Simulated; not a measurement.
# FeRe2TeO6, r2SCAN: a self-consistent calculation at fixed positions

Program: an electronic-structure code (development build), plane waves with its own PAW datasets. The cell is a known structure type with other elements put in, at an estimated volume. It was generated, and needn't be a real material.

## Input

Lengths are in Å, energies in eV and positions fractional. Keys for the starting density, mixing and convergence are left out.

```yaml
crystal:
  lattice:
    - [2.61655047, 1.51066331, 4.27140508]
    - [-2.61655047, 1.51066331, 4.27140508]
    - [0.0, -3.02133568, 4.27140508]
  atoms:
    - { symbol: Fe, position: [0.0, 0.0, 0.0] }
    - { symbol: Re, position: [0.25004, 0.25004, 0.25004] }
    - { symbol: Re, position: [0.74996, 0.74996, 0.74996] }
    - { symbol: Te, position: [0.5, 0.5, 0.5] }
    - { symbol: O, position: [0.7347, 0.7347, 0.2654] }
    - { symbol: O, position: [0.2654, 0.7347, 0.7347] }
    - { symbol: O, position: [0.7347, 0.2654, 0.7347] }
    - { symbol: O, position: [0.7346, 0.2653, 0.2653] }
    - { symbol: O, position: [0.2653, 0.2653, 0.7346] }
    - { symbol: O, position: [0.2653, 0.7346, 0.2653] }
kpoints:
  mp_grid: { grid: [4, 4, 4], shift: [0.0, 0.0, 0.0] }
magnetization:
  spin_polarized: false
scf:
  occupations: { method: fermi_dirac }
  lower_state_search: "off"
hamiltonian:
  pseudopotentials: { kind: paw }
  xc: r2scan
basis:
  ecutwfc: 500
```

## Result

- Free energy: -36628.5322 eV per cell, -3662.8532 eV per atom (its zero depends on the PAW datasets)
- Energy extrapolated to zero smearing: -36628.3253 eV per cell
- Valence electrons: 98
- k-points at the start of the run: 13
- Spin: not polarised

Electrons near each atom are the smooth valence density's integral over a sphere (radii in Å: Fe 1.40, Re 1.40, Te 1.40, O 0.95). The spheres may overlap, only waves up to 11 Å⁻¹ are summed, and the values aren't ionic charges.

| Atom | Electrons |
|---|---|
| Fe 1 | 16.48 |
| Re 2 | 13.13 |
| Re 3 | 13.13 |
| Te 4 | 18.04 |
| O 5 | 5.95 |
| O 6 | 5.95 |
| O 7 | 5.95 |
| O 8 | 5.95 |
| O 9 | 5.95 |
| O 10 | 5.95 |

Long-wave Fourier components of the smooth valence density, as its integral over the cell times exp(-iG·r), in electrons:

| h k l | d, Å | Re | Im |
|---|---|---|---|
| 1 0 0 | 4.273 | -1.39 | 0.00 |
| 0 0 1 | 4.273 | -1.39 | 0.00 |
| 0 1 0 | 4.273 | -1.39 | 0.00 |
| 1 1 1 | 4.271 | -1.34 | 0.00 |
| 1 0 1 | 3.700 | 13.6 | 0.00 |
| 1 1 0 | 3.700 | 13.6 | 0.00 |
| 0 1 1 | 3.700 | 13.6 | 0.00 |
| 0 1 -1 | 2.617 | 24.8 | 0.00 |
| 1 0 -1 | 2.617 | 24.8 | 0.00 |
| 1 -1 0 | 2.617 | 24.8 | 0.00 |
| 1 1 2 | 2.616 | 24.8 | 0.00 |
| 2 1 1 | 2.616 | 24.8 | 0.00 |
| 1 2 1 | 2.616 | 24.8 | 0.00 |
| 1 1 -1 | 2.231 | 3.09 | 0.00 |

This state isn't known to be the ground state.
